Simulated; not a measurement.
# Sb2Be2Na2, a composed functional: a self-consistent calculation at fixed positions

Program: an electronic-structure code (development build), plane waves with its own PAW datasets. The cell is strained, with displaced atoms. It was generated, and needn't be a real material.

## Input

Lengths are in Å, energies in eV and positions fractional. Keys for the starting density, mixing and convergence are left out.

```yaml
crystal:
  lattice:
    - [4.506164, -0.076264, -0.029136]
    - [-2.319128, 3.610063, 0.007465]
    - [-0.065529, -0.018446, 9.366035]
  atoms:
    - { symbol: Sb, position: [0.365919, 0.654818, 0.261088] }
    - { symbol: Sb, position: [0.681795, 0.327181, 0.739397] }
    - { symbol: Be, position: [0.311616, 0.695233, 0.739241] }
    - { symbol: Be, position: [0.658247, 0.301066, 0.254362] }
    - { symbol: Na, position: [0.018231, 0.010546, 0.980523] }
    - { symbol: Na, position: [0.030455, 0.030937, 0.496872] }
kpoints:
  mp_grid: { grid: [5, 5, 2], shift: [0.0, 0.5, 0.5] }
magnetization:
  spin_polarized: false
scf:
  occupations: { method: fermi_dirac }
  lower_state_search: "off"
hamiltonian:
  pseudopotentials: { kind: paw }
  xc: { exchange: slater, correlation: pbe }
basis:
  ecutwfc: 420
```

## Result

- Free energy: -15635.4929 eV per cell, -2605.9155 eV per atom (its zero depends on the PAW datasets)
- Energy extrapolated to zero smearing: -15635.4907 eV per cell
- Valence electrons: 52
- k-points at the start of the run: 25
- Spin: not polarised

Electrons near each atom are the smooth valence density's integral over a sphere (radii in Å: Sb 1.40, Be 1.31, Na 1.40). The spheres may overlap, only waves up to 11 Å⁻¹ are summed, and the values aren't ionic charges.

| Atom | Electrons |
|---|---|
| Sb 1 | 13.21 |
| Sb 2 | 13.25 |
| Be 3 | 1.73 |
| Be 4 | 1.63 |
| Na 5 | 8.19 |
| Na 6 | 8.24 |

Long-wave Fourier components of the smooth valence density, as the integral over the cell of the density times exp(-iG·r), in electrons:

| h k l | d, Å | Re | Im |
|---|---|---|---|
| 0 0 1 | 9.365 | -2.16 | 0.86 |
| 0 0 2 | 4.683 | -10.6 | 2.15 |
| 1 -1 0 | 3.872 | 4.16 | 1.51 |
| 1 0 0 | 3.750 | 2.10 | -0.54 |
| 1 -1 -1 | 3.590 | -16.3 | 2.59 |
| 0 1 0 | 3.570 | 3.15 | -2.43 |
| 1 -1 1 | 3.566 | 17.4 | -3.63 |
| 1 0 -1 | 3.498 | 16.0 | -2.84 |
| 1 0 1 | 3.465 | -14.3 | 3.78 |
| 0 1 -1 | 3.341 | -14.6 | -0.75 |
| 0 1 1 | 3.331 | 16.0 | 2.50 |
| 0 0 3 | 3.122 | 3.43 | 2.00 |
| 1 -1 -2 | 2.998 | 23.2 | -4.10 |
| 1 -1 2 | 2.970 | 19.1 | 0.54 |

This state isn't known to be the ground state.
